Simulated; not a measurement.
# Mn2Se4Cs4, r2SCAN: a self-consistent calculation at fixed positions

Program: an electronic-structure code (development build), plane waves with its own PAW datasets. The cell is strained, with displaced atoms. It was generated, and needn't be a real material. It carries a charge of +2 e.

## Input

Lengths are in Å, energies in eV and positions fractional. Keys for the starting density, mixing and convergence are left out.

```yaml
crystal:
  lattice:
    - [0.063252, -0.07805, 6.876664]
    - [7.576081, 0.053888, 0.071816]
    - [3.807267, 7.355329, -3.486049]
  atoms:
    - { symbol: Mn, position: [0.285601, 0.997079, 0.018751] }
    - { symbol: Mn, position: [0.752694, 0.98975, 0.031346] }
    - { symbol: Se, position: [0.898962, 0.263969, 0.789131] }
    - { symbol: Se, position: [0.062013, 0.728203, 0.207033] }
    - { symbol: Se, position: [0.60893, 0.055315, 0.222823] }
    - { symbol: Se, position: [0.36847, 0.939604, 0.765173] }
    - { symbol: Cs, position: [0.177468, 0.172661, 0.295495] }
    - { symbol: Cs, position: [0.888954, 0.813407, 0.713916] }
    - { symbol: Cs, position: [0.305469, 0.512819, 0.668412] }
    - { symbol: Cs, position: [0.631906, 0.504291, 0.28867] }
kpoints:
  mp_grid: { grid: [3, 3, 3], shift: [0.0, 0.0, 0.5] }
magnetization:
  spin_polarized: false
scf:
  occupations: { method: fermi_dirac }
  lower_state_search: "off"
hamiltonian:
  pseudopotentials: { kind: paw }
  xc: r2scan
total_charge: 2
basis:
  ecutwfc: 500
```

## Result

- Free energy: -52479.7386 eV per cell, -5247.9739 eV per atom (its zero depends on the PAW datasets)
- Energy extrapolated to zero smearing: -52479.5685 eV per cell
- Valence electrons: 128
- k-points at the start of the run: 14
- Spin: not polarised

Electrons near each atom are the smooth valence density's integral over a sphere (radii in Å: Mn 1.40, Se 1.40, Cs 1.40). The spheres may overlap, only waves up to 11 Å⁻¹ are summed, and the values aren't ionic charges.

| Atom | Electrons |
|---|---|
| Mn 1 | 13.89 |
| Mn 2 | 14.01 |
| Se 3 | 14.80 |
| Se 4 | 14.93 |
| Se 5 | 14.96 |
| Se 6 | 14.82 |
| Cs 7 | 6.65 |
| Cs 8 | 6.66 |
| Cs 9 | 6.65 |
| Cs 10 | 6.65 |

Long-wave Fourier components of the smooth valence density, as the integral over the cell of the density times exp(-iG·r), in electrons:

| h k l | d, Å | Re | Im |
|---|---|---|---|
| 0 0 1 | 7.287 | 30.1 | -4.52 |
| 0 1 1 | 6.761 | 39.1 | -2.27 |
| 0 1 0 | 6.682 | 43.7 | 2.50 |
| 1 0 -1 | 6.274 | -6.38 | -0.59 |
| 1 0 0 | 6.163 | 2.57 | -1.12 |
| 1 1 0 | 5.139 | -3.56 | 2.49 |
| 1 -1 -1 | 5.043 | 2.59 | 3.36 |
| 1 1 -1 | 4.215 | -33.8 | -5.62 |
| 1 -1 -2 | 4.199 | 23.8 | 2.35 |
| 1 1 1 | 4.185 | 28.3 | 5.95 |
| 0 1 2 | 4.116 | 20.2 | -6.64 |
| 1 -1 0 | 4.097 | -26.9 | -3.60 |
| 0 1 -1 | 4.063 | 21.0 | 3.98 |
| 1 0 -2 | 4.011 | -3.63 | -1.55 |

This state isn't known to be the ground state. Spin polarisation was switched off, and a magnetic state may lie much lower.
